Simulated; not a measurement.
# H6FeAlMg, r2SCANh: a self-consistent calculation at fixed positions

Program: an electronic-structure code (development build), plane waves with its own PAW datasets. The cell is a crystal's, with a point defect. It was generated, and needn't be a real material.

## Input

Lengths are in Å, energies in eV and positions fractional. Keys for the starting density, mixing and convergence are left out.

```yaml
crystal:
  lattice:
    - [0.059828, 3.188699, 3.152797]
    - [3.185299, 0.002098, 3.210527]
    - [3.163576, 3.224705, 0.023821]
  atoms:
    - { symbol: H, position: [0.749909, 0.255216, 0.225216] }
    - { symbol: H, position: [0.240117, 0.76711, 0.216779] }
    - { symbol: H, position: [0.241236, 0.760826, 0.753357] }
    - { symbol: H, position: [0.774665, 0.242704, 0.754662] }
    - { symbol: H, position: [0.234709, 0.266424, 0.790588] }
    - { symbol: H, position: [0.782144, 0.771013, 0.218915] }
    - { symbol: Fe, position: [0.000721, 0.018979, 0.018999] }
    - { symbol: Al, position: [0.218228, 0.239471, 0.276839] }
    - { symbol: Mg, position: [0.728214, 0.789175, 0.772758] }
kpoints:
  mp_grid: { grid: [3, 3, 3], shift: [0, 0, 0] }
magnetization:
  spin_polarized: false
scf:
  occupations: { method: fermi_dirac }
hamiltonian:
  pseudopotentials: { kind: paw }
  xc: r2scanh
total_charge: -2
basis:
  ecutwfc: 500
```

## Result

The hybrid ran on the mesh above. Its free energy and density were then corrected to a 5×5×5 mesh, by adding the change that an r2SCAN run showed between the two meshes.

- Free energy: -7026.6253 eV per cell, -780.7361 eV per atom (its zero depends on the PAW datasets)
- Valence electrons: 37
- k-points at the start of the run: 14
- Spin: not polarised

Electrons near each atom are the smooth valence density's integral over a sphere (radii in Å: H 0.66, Fe 1.40, Al 1.40, Mg 1.40). The spheres may overlap, only waves up to 11 Å⁻¹ are summed, and the values aren't ionic charges.

| Atom | Electrons |
|---|---|
| H 1 | 0.83 |
| H 2 | 0.83 |
| H 3 | 0.73 |
| H 4 | 0.75 |
| H 5 | 0.76 |
| H 6 | 0.78 |
| Fe 7 | 17.78 |
| Al 8 | 2.46 |
| Mg 9 | 9.34 |

Long-wave Fourier components of the smooth valence density, as its integral over the cell times exp(-iG·r), in electrons:

| h k l | d, Å | Re | Im |
|---|---|---|---|
| 1 1 1 | 3.697 | 10.7 | -9.51 |
| 0 1 0 | 3.694 | 14.9 | 4.89 |
| 0 0 1 | 3.659 | 14.3 | 5.04 |
| 1 0 0 | 3.604 | 12.3 | 6.51 |
| 1 0 1 | 3.205 | 5.53 | -1.54 |
| 1 1 0 | 3.169 | 5.60 | -0.74 |
| 0 1 1 | 3.144 | 5.72 | -0.17 |
| 0 1 -1 | 2.266 | 14.6 | -0.54 |
| 1 2 1 | 2.261 | 13.2 | -6.07 |
| 1 1 2 | 2.258 | 13.4 | -6.27 |
| 2 1 1 | 2.241 | 14.2 | -2.72 |
| 1 -1 0 | 2.231 | 13.8 | 3.37 |
| 1 0 -1 | 2.203 | 13.9 | 2.64 |
| 1 0 2 | 1.935 | 7.04 | -7.67 |

This state isn't known to be the ground state.
